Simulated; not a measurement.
# Sn6AuMo3, r2SCANh: a self-consistent calculation at fixed positions

Program: an electronic-structure code (development build), plane waves with its own PAW datasets. The cell is a known structure type with other elements put in, at an estimated volume. It was generated, and needn't be a real material.

## Input

Lengths are in Å, energies in eV and positions fractional. Keys for the starting density, mixing and convergence are left out.

```yaml
crystal:
  lattice:
    - [4.23975, 0.0, 0.0]
    - [-0.120473, 6.462074, 0.0]
    - [-1.819248, -0.106375, 7.949543]
  atoms:
    - { symbol: Sn, position: [0.13, 0.797, 0.793] }
    - { symbol: Sn, position: [0.87, 0.203, 0.207] }
    - { symbol: Au, position: [0.0, 0.0, 0.0] }
    - { symbol: Mo, position: [0.0, 0.0, 0.5] }
    - { symbol: Sn, position: [0.162, 0.303, 0.885] }
    - { symbol: Sn, position: [0.838, 0.697, 0.115] }
    - { symbol: Mo, position: [0.39013, 0.47242, 0.23472] }
    - { symbol: Mo, position: [0.60987, 0.52758, 0.76528] }
    - { symbol: Sn, position: [0.484, 0.741, 0.4778] }
    - { symbol: Sn, position: [0.516, 0.259, 0.5222] }
kpoints:
  mp_grid: { grid: [3, 2, 1], shift: [0, 0, 0] }
magnetization:
  spin_polarized: false
scf:
  occupations: { method: cold, width: 0.0215 }
hamiltonian:
  pseudopotentials: { kind: paw }
  xc: r2scanh
basis:
  ecutwfc: 500
```

## Result

The hybrid ran on the mesh above. Its free energy and density were then corrected to a 4×3×3 mesh, by adding the change that an r2SCAN run showed between the two meshes.

- Free energy: -64283.9717 eV per cell, -6428.3972 eV per atom (its zero depends on the PAW datasets)
- Valence electrons: 145
- k-points at the start of the run: 4
- Spin: not polarised

Electrons near each atom are the smooth valence density's integral over a sphere (radii in Å: Sn 1.40, Au 1.40, Mo 1.40). The spheres may overlap, only waves up to 11 Å⁻¹ are summed, and the values aren't ionic charges.

| Atom | Electrons |
|---|---|
| Sn 1 | 12.67 |
| Sn 2 | 12.67 |
| Au 3 | 18.73 |
| Mo 4 | 12.75 |
| Sn 5 | 12.54 |
| Sn 6 | 12.54 |
| Mo 7 | 12.79 |
| Mo 8 | 12.79 |
| Sn 9 | 12.52 |
| Sn 10 | 12.52 |

Long-wave Fourier components of the smooth valence density, as its integral over the cell times exp(-iG·r), in electrons:

| h k l | d, Å | Re | Im |
|---|---|---|---|
| 0 0 1 | 7.949 | 7.96 | 0.00 |
| 0 1 0 | 6.462 | 2.84 | 0.00 |
| 0 1 -1 | 5.047 | 7.41 | 0.00 |
| 0 1 1 | 4.982 | -7.28 | 0.00 |
| 1 0 0 | 4.132 | 13.3 | 0.00 |
| 1 0 -1 | 4.056 | 22.0 | 0.00 |
| 0 0 2 | 3.975 | 9.35 | 0.00 |
| 1 -1 0 | 3.515 | 39.3 | 0.00 |
| 1 -1 -1 | 3.457 | -4.42 | 0.00 |
| 1 1 0 | 3.448 | 34.8 | 0.00 |
| 1 1 -1 | 3.414 | -11.9 | 0.00 |
| 0 1 -2 | 3.406 | 29.7 | 0.00 |
| 1 0 1 | 3.371 | 42.3 | 0.00 |
| 0 1 2 | 3.365 | 34.5 | 0.00 |

This state isn't known to be the ground state.
